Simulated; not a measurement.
# CuAlS2, a composed functional: a self-consistent calculation at fixed positions

Program: an electronic-structure code (development build), plane waves with its own PAW datasets. The cell is a known structure type with other elements put in, then strained and with its atoms displaced. It was generated, and needn't be a real material.

## Input

Lengths are in Å, energies in eV and positions fractional. Keys for the starting density, mixing and convergence are left out.

```yaml
crystal:
  lattice:
    - [1.667342, 2.890652, 0.034836]
    - [-1.716356, 2.91895, 0.05108]
    - [-1.733393, 1.084323, 6.907251]
  atoms:
    - { symbol: Cu, position: [0.776395, 0.467646, 0.469868] }
    - { symbol: Al, position: [0.329779, 0.345714, 0.933937] }
    - { symbol: S, position: [0.863829, 0.25249, 0.798729] }
    - { symbol: S, position: [0.713356, 0.539685, 0.179779] }
kpoints:
  mp_grid: { grid: [6, 6, 3], shift: [0.5, 0.5, 0.5] }
magnetization:
  spin_polarized: false
scf:
  occupations: { method: fermi_dirac, width: 0.0189 }
  lower_state_search: "off"
hamiltonian:
  pseudopotentials: { kind: paw }
  xc: { exchange: r2scan, correlation: pbe }
basis:
  ecutwfc: 500
```

## Result

- Free energy: -8983.9536 eV per cell, -2245.9884 eV per atom (its zero depends on the PAW datasets)
- Energy extrapolated to zero smearing: -8983.9536 eV per cell
- Valence electrons: 34
- k-points at the start of the run: 54
- Spin: not polarised

Electrons near each atom are the smooth valence density's integral over a sphere (radii in Å: Cu 1.40, Al 1.40, S 1.32). The spheres may overlap, only waves up to 11 Å⁻¹ are summed, and the values aren't ionic charges.

| Atom | Electrons |
|---|---|
| Cu 1 | 18.62 |
| Al 2 | 3.01 |
| S 3 | 5.91 |
| S 4 | 5.62 |

Long-wave Fourier components of the smooth valence density, as the integral over the cell of the density times exp(-iG·r), in electrons:

| h k l | d, Å | Re | Im |
|---|---|---|---|
| 0 0 1 | 6.882 | -11.8 | -2.41 |
| 0 0 2 | 3.441 | 10.0 | 5.52 |
| 0 1 1 | 2.925 | 15.2 | 6.75 |
| 1 0 0 | 2.877 | 3.25 | 18.1 |
| 1 1 0 | 2.864 | 2.20 | -18.0 |
| 1 1 1 | 2.817 | -3.53 | 14.2 |
| 0 1 0 | 2.815 | -16.4 | -5.00 |
| 1 0 -1 | 2.789 | -5.21 | -13.8 |
| 0 1 2 | 2.583 | -8.40 | -4.88 |
| 1 0 1 | 2.537 | 0.71 | -10.7 |
| 1 1 -1 | 2.499 | 2.82 | 10.7 |
| 1 1 2 | 2.409 | 3.61 | -9.22 |
| 0 1 -1 | 2.372 | 10.3 | -1.49 |
| 1 0 -2 | 2.367 | 5.57 | 8.26 |

This state isn't known to be the ground state.
